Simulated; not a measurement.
# Ge2, PBE: a self-consistent calculation at fixed positions

Program: an electronic-structure code (development build), plane waves with its own PAW datasets. The system is an isolated atom, molecule or cluster in a periodic box.

## Input

Lengths are in Å, energies in eV and positions fractional. Keys for the starting density, mixing and convergence are left out.

```yaml
crystal:
  lattice:
    - [6.365483, 0.0, 0.0]
    - [0.0, 8.747355, 0.0]
    - [0.0, 0.0, 9.59611]
  atoms:
    - { symbol: Ge, position: [0.655901, 0.666309, 0.93462] }
    - { symbol: Ge, position: [0.807174, 0.931003, 0.904688] }
kpoints:
  mp_grid: { grid: [1, 1, 1], shift: [0.0, 0.0, 0.0] }
magnetization:
  spin_polarized: false
scf:
  occupations: { method: fermi_dirac }
  lower_state_search: "off"
hamiltonian:
  pseudopotentials: { kind: paw }
  xc: pbe
basis:
  ecutwfc: 420
```

## Result

- Free energy: -8585.3235 eV per cell, -4292.6617 eV per atom (its zero depends on the PAW datasets)
- Energy extrapolated to zero smearing: -8585.1666 eV per cell
- Valence electrons: 28
- k-points at the start of the run: 1
- Spin: not polarised

Electrons near each atom are the smooth valence density's integral over a sphere (radii in Å: Ge 1.40). The spheres may overlap, only waves up to 11 Å⁻¹ are summed, and the values aren't ionic charges.

| Atom | Electrons |
|---|---|
| Ge 1 | 12.50 |
| Ge 2 | 12.50 |

Long-wave Fourier components of the smooth valence density, as its integral over the cell times exp(-iG·r), in electrons:

| h k l | d, Å | Re | Im |
|---|---|---|---|
| 0 0 1 | 9.596 | 23.2 | 12.8 |
| 0 1 0 | 8.747 | 5.33 | 16.9 |
| 0 1 1 | 6.465 | -3.68 | 18.2 |
| 0 1 -1 | 6.465 | 10.9 | 10.4 |
| 1 0 0 | 6.365 | -2.60 | 22.3 |
| 1 0 1 | 5.304 | -13.1 | 18.3 |
| 1 0 -1 | 5.304 | 7.74 | 18.9 |
| 1 1 0 | 5.147 | -6.13 | 1.18 |
| 1 -1 0 | 5.147 | 20.6 | 9.25 |
| 0 0 2 | 4.798 | 12.3 | 19.5 |
| 1 1 1 | 4.536 | -7.65 | -2.50 |
| 1 1 -1 | 4.536 | -3.00 | 2.49 |
| 1 -1 1 | 4.536 | 12.6 | 16.7 |
| 1 -1 -1 | 4.536 | 22.4 | -1.86 |

This state isn't known to be the ground state.
